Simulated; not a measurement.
# I6As2, PBE: a self-consistent calculation at fixed positions

Program: an electronic-structure code (development build), plane waves with its own PAW datasets. The cell is a crystal's, with a point defect. It was generated, and needn't be a real material.

## Input

Lengths are in Å, energies in eV and positions fractional. Keys for the starting density, mixing and convergence are left out.

```yaml
crystal:
  lattice:
    - [3.562009, 6.186041, 0.002185]
    - [-3.566422, 6.188589, -0.005962]
    - [0.009547, -4.127039, 7.08048]
  atoms:
    - { symbol: I, position: [0.192024, 0.201425, 0.60187] }
    - { symbol: As, position: [0.801687, 0.814299, 0.414648] }
    - { symbol: I, position: [0.409356, 0.072878, 0.251145] }
    - { symbol: I, position: [0.731674, 0.441202, 0.230674] }
    - { symbol: As, position: [0.070062, 0.755136, 0.254774] }
    - { symbol: I, position: [0.578647, 0.921934, 0.765365] }
    - { symbol: I, position: [0.260825, 0.560847, 0.758212] }
    - { symbol: I, position: [0.949191, 0.247091, 0.755427] }
kpoints:
  mp_grid: { grid: [3, 3, 3], shift: [0.5, 0.0, 0.0] }
magnetization:
  spin_polarized: false
scf:
  occupations: { method: fermi_dirac }
  lower_state_search: "off"
hamiltonian:
  pseudopotentials: { kind: paw }
  xc: pbe
basis:
  ecutwfc: 420
```

## Result

- Free energy: -54783.9507 eV per cell, -6847.9938 eV per atom (its zero depends on the PAW datasets)
- Energy extrapolated to zero smearing: -54783.8720 eV per cell
- Valence electrons: 132
- k-points at the start of the run: 14
- Spin: not polarised

Electrons near each atom are the smooth valence density's integral over a sphere (radii in Å: I 1.40, As 1.40). The spheres may overlap, only waves up to 11 Å⁻¹ are summed, and the values aren't ionic charges.

| Atom | Electrons |
|---|---|
| I 1 | 15.31 |
| As 2 | 13.87 |
| I 3 | 15.07 |
| I 4 | 15.06 |
| As 5 | 13.65 |
| I 6 | 15.10 |
| I 7 | 15.16 |
| I 8 | 15.23 |

Long-wave Fourier components of the smooth valence density, as its integral over the cell times exp(-iG·r), in electrons:

| h k l | d, Å | Re | Im |
|---|---|---|---|
| 0 0 1 | 7.079 | -19.8 | 3.32 |
| 1 1 -1 | 5.941 | 9.53 | 1.35 |
| 1 0 0 | 5.932 | 7.34 | -3.02 |
| 0 1 0 | 5.929 | 9.03 | -2.12 |
| 0 1 -1 | 5.346 | -26.5 | 0.44 |
| 1 1 0 | 5.345 | -25.3 | -3.04 |
| 1 0 -1 | 5.334 | -26.4 | -0.69 |
| 1 1 -2 | 4.030 | 15.0 | 4.91 |
| 1 0 1 | 4.029 | 7.81 | 3.36 |
| 0 1 1 | 4.022 | 8.18 | -0.84 |
| 1 2 -1 | 3.571 | -14.1 | -0.60 |
| 2 1 -1 | 3.569 | -15.9 | 0.46 |
| 1 -1 0 | 3.564 | -4.21 | 1.87 |
| 0 0 2 | 3.540 | -59.0 | 1.02 |

This state isn't known to be the ground state.
